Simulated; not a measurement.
# PrCoSb, LDA: a self-consistent calculation at fixed positions

Program: an electronic-structure code (development build), plane waves with its own PAW datasets. The cell is a known structure type with other elements put in, then strained and with its atoms displaced. It was generated, and needn't be a real material.

## Input

Lengths are in Å, energies in eV and positions fractional. Keys for the starting density, mixing and convergence are left out.

```yaml
crystal:
  lattice:
    - [0.013829, 3.192689, 3.093719]
    - [3.141538, 0.024486, 3.083062]
    - [3.150209, 3.190704, 0.015815]
  atoms:
    - { symbol: Pr, position: [0.488282, 0.495604, 0.493782] }
    - { symbol: Co, position: [0.237503, 0.262989, 0.237071] }
    - { symbol: Sb, position: [0.006432, 0.989904, 0.996513] }
kpoints:
  mp_grid: { grid: [5, 5, 5], shift: [0.5, 0.0, 0.5] }
magnetization:
  spin_polarized: false
scf:
  occupations: { method: fermi_dirac, width: 0.0648 }
  lower_state_search: "off"
hamiltonian:
  pseudopotentials: { kind: paw }
  xc: lda
basis:
  ecutwfc: 420
```

## Result

- Free energy: -18152.3756 eV per cell, -6050.7919 eV per atom (its zero depends on the PAW datasets)
- Energy extrapolated to zero smearing: -18152.3044 eV per cell
- Valence electrons: 45
- k-points at the start of the run: 63
- Spin: not polarised

Electrons near each atom are the smooth valence density's integral over a sphere (radii in Å: Pr 1.40, Co 1.39, Sb 1.40). The spheres may overlap, only waves up to 11 Å⁻¹ are summed, and the values aren't ionic charges.

| Atom | Electrons |
|---|---|
| Pr 1 | 10.67 |
| Co 2 | 16.96 |
| Sb 3 | 13.35 |

Long-wave Fourier components of the smooth valence density, as its integral over the cell times exp(-iG·r), in electrons:

| h k l | d, Å | Re | Im |
|---|---|---|---|
| 1 1 1 | 3.637 | 2.12 | 13.2 |
| 1 0 0 | 3.616 | 4.24 | -14.7 |
| 0 0 1 | 3.613 | 4.27 | -13.8 |
| 0 1 0 | 3.600 | 1.99 | -13.3 |
| 1 0 1 | 3.179 | 2.49 | -1.57 |
| 0 1 1 | 3.139 | 2.19 | 1.19 |
| 1 1 0 | 3.080 | 2.01 | 0.84 |
| 1 1 2 | 2.242 | 20.2 | 2.69 |
| 1 -1 0 | 2.226 | 20.0 | 1.14 |
| 2 1 1 | 2.222 | 19.9 | 2.32 |
| 0 1 -1 | 2.203 | 19.8 | -1.45 |
| 1 2 1 | 2.200 | 19.8 | 1.17 |
| 1 0 -1 | 2.197 | 19.8 | -0.33 |
| 2 1 2 | 1.918 | 5.71 | -9.21 |

This state isn't known to be the ground state.
